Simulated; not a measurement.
# N6Si8Cl2, r2SCAN: a self-consistent calculation at fixed positions

Program: an electronic-structure code (development build), plane waves with its own PAW datasets. The cell is a known structure type with other elements put in, at an estimated volume, with no exact symmetry. It was generated, and needn't be a real material.

## Input

Lengths are in Å, energies in eV and positions fractional. Keys for the starting density, mixing and convergence are left out.

```yaml
crystal:
  lattice:
    - [-3.54332503, 3.61160956, 4.76943213]
    - [3.51552396, -3.4803639, 4.65472067]
    - [3.39523966, 3.33227853, -4.67477206]
  atoms:
    - { symbol: "N", position: [0.251059, 0.253097, 0.00376] }
    - { symbol: "N", position: [0.749307, 0.751148, 0.99526] }
    - { symbol: "N", position: [0.669403, 0.835976, 0.504044] }
    - { symbol: "N", position: [0.838437, 0.342582, 0.178006] }
    - { symbol: "N", position: [0.343691, 0.162434, 0.506367] }
    - { symbol: "N", position: [0.153021, 0.653934, 0.820171] }
    - { symbol: Si, position: [0.350009, 0.563983, 0.507196] }
    - { symbol: Si, position: [0.554615, 0.051692, 0.209279] }
    - { symbol: Si, position: [0.064503, 0.846394, 0.508248] }
    - { symbol: Si, position: [0.843072, 0.337443, 0.792765] }
    - { symbol: Si, position: [0.170006, 0.664796, 0.224365] }
    - { symbol: Si, position: [0.94979, 0.167476, 0.50988] }
    - { symbol: Si, position: [0.451339, 0.943546, 0.79042] }
    - { symbol: Si, position: [0.659375, 0.451342, 0.492741] }
    - { symbol: Cl, position: [0.997337, 0.996943, 0.001737] }
    - { symbol: Cl, position: [0.497223, 0.501697, 0.005271] }
kpoints:
  mp_grid: { grid: [3, 3, 4], shift: [0.5, 0.5, 0.0] }
magnetization:
  spin_polarized: false
scf:
  occupations: { method: fermi_dirac }
  lower_state_search: "off"
hamiltonian:
  pseudopotentials: { kind: paw }
  xc: r2scan
basis:
  ecutwfc: 500
```

## Result

- Free energy: -9554.8542 eV per cell, -597.1784 eV per atom (its zero depends on the PAW datasets)
- Energy extrapolated to zero smearing: -9554.7000 eV per cell
- Valence electrons: 76
- k-points at the start of the run: 19
- Spin: not polarised

Electrons near each atom are the smooth valence density's integral over a sphere (radii in Å: N 1.02, Si 1.40, Cl 1.28). The spheres may overlap, only waves up to 11 Å⁻¹ are summed, and the values aren't ionic charges.

| Atom | Electrons |
|---|---|
| N 1 | 4.35 |
| N 2 | 4.34 |
| N 3 | 4.29 |
| N 4 | 4.29 |
| N 5 | 4.28 |
| N 6 | 4.29 |
| Si 7 | 3.54 |
| Si 8 | 3.46 |
| Si 9 | 3.41 |
| Si 10 | 3.38 |
| Si 11 | 3.52 |
| Si 12 | 3.39 |
| Si 13 | 3.60 |
| Si 14 | 3.32 |
| Cl 15 | 6.02 |
| Cl 16 | 6.02 |

Long-wave Fourier components of the smooth valence density, as its integral over the cell times exp(-iG·r), in electrons:

| h k l | d, Å | Re | Im |
|---|---|---|---|
| 1 0 0 | 5.661 | -0.10 | 0.13 |
| 1 0 -1 | 5.583 | 0.12 | -0.24 |
| 0 1 0 | 5.557 | -0.29 | 0.36 |
| 0 1 -1 | 5.515 | 0.20 | -0.60 |
| 1 -1 0 | 5.002 | 7.00 | 0.28 |
| 0 0 1 | 4.793 | 6.96 | 0.30 |
| 1 1 -1 | 4.711 | 4.18 | 1.23 |
| 2 0 -1 | 3.470 | 0.66 | -0.24 |
| 1 -1 1 | 3.469 | 6.24 | 0.28 |
| 1 -1 -1 | 3.453 | 6.63 | 0.31 |
| 0 2 -1 | 3.390 | 0.44 | 0.82 |
| 1 1 0 | 3.386 | 0.04 | 0.21 |
| 1 1 -2 | 3.334 | 0.24 | 0.31 |
| 2 -1 0 | 3.016 | -8.49 | 0.31 |

This state isn't known to be the ground state.
